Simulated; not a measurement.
# CrK4As2, HSE06: a self-consistent calculation at fixed positions

Program: an electronic-structure code (development build), plane waves with its own PAW datasets. The cell is a known structure type with other elements put in, then strained and with its atoms displaced. It was generated, and needn't be a real material.

## Input

Lengths are in Å, energies in eV and positions fractional. Keys for the starting density, mixing and convergence are left out.

```yaml
crystal:
  lattice:
    - [2.819907, 4.877951, 0.016188]
    - [-2.852362, 4.896689, 0.003622]
    - [0.029842, -3.240895, 8.596918]
  atoms:
    - { symbol: Cr, position: [0.998459, 0.012903, 0.003082] }
    - { symbol: K, position: [0.377483, 0.377565, 0.126676] }
    - { symbol: K, position: [0.619756, 0.62138, 0.867487] }
    - { symbol: As, position: [0.075858, 0.07078, 0.23413] }
    - { symbol: As, position: [0.918523, 0.914276, 0.760829] }
    - { symbol: K, position: [0.213892, 0.196448, 0.617793] }
    - { symbol: K, position: [0.792742, 0.781835, 0.370873] }
kpoints:
  mp_grid: { grid: [3, 3, 1], shift: [0, 0, 0] }
magnetization:
  spin_polarized: false
scf:
  occupations: { method: methfessel_paxton, width: 0.0118 }
hamiltonian:
  pseudopotentials: { kind: paw }
  xc: hse06
basis:
  ecutwfc: 420
```

## Result

The hybrid ran on the mesh above. Its free energy and density were then corrected to a 4×4×2 mesh, by adding the change that a PBE run showed between the two meshes.

- Free energy: -19244.7012 eV per cell, -2749.2430 eV per atom (its zero depends on the PAW datasets)
- Valence electrons: 80
- k-points at the start of the run: 5
- Spin: not polarised

Electrons near each atom are the smooth valence density's integral over a sphere (radii in Å: Cr 1.40, K 1.40, As 1.40). The spheres may overlap, only waves up to 11 Å⁻¹ are summed, and the values aren't ionic charges.

| Atom | Electrons |
|---|---|
| Cr 1 | 13.95 |
| K 2 | 7.86 |
| K 3 | 7.85 |
| As 4 | 14.53 |
| As 5 | 14.33 |
| K 6 | 7.83 |
| K 7 | 7.83 |

Long-wave Fourier components of the smooth valence density, as its integral over the cell times exp(-iG·r), in electrons:

| h k l | d, Å | Re | Im |
|---|---|---|---|
| 0 0 1 | 8.603 | 15.3 | -0.40 |
| 0 1 0 | 4.832 | 28.3 | 0.33 |
| 1 0 0 | 4.811 | 27.9 | 0.36 |
| 1 1 -1 | 4.798 | 28.6 | 0.60 |
| 0 1 -1 | 4.600 | 13.8 | -0.68 |
| 1 1 0 | 4.577 | 14.4 | -0.49 |
| 1 0 -1 | 4.565 | 14.0 | 1.01 |
| 0 0 2 | 4.302 | -13.5 | -1.24 |
| 1 0 1 | 3.909 | -4.80 | -0.68 |
| 0 1 1 | 3.909 | -5.03 | -1.35 |
| 1 1 -2 | 3.888 | -5.25 | -0.51 |
| 0 1 -2 | 3.565 | 12.3 | -1.01 |
| 1 1 1 | 3.556 | 12.6 | -1.17 |
| 1 0 -2 | 3.540 | 12.2 | -0.51 |

This state isn't known to be the ground state.
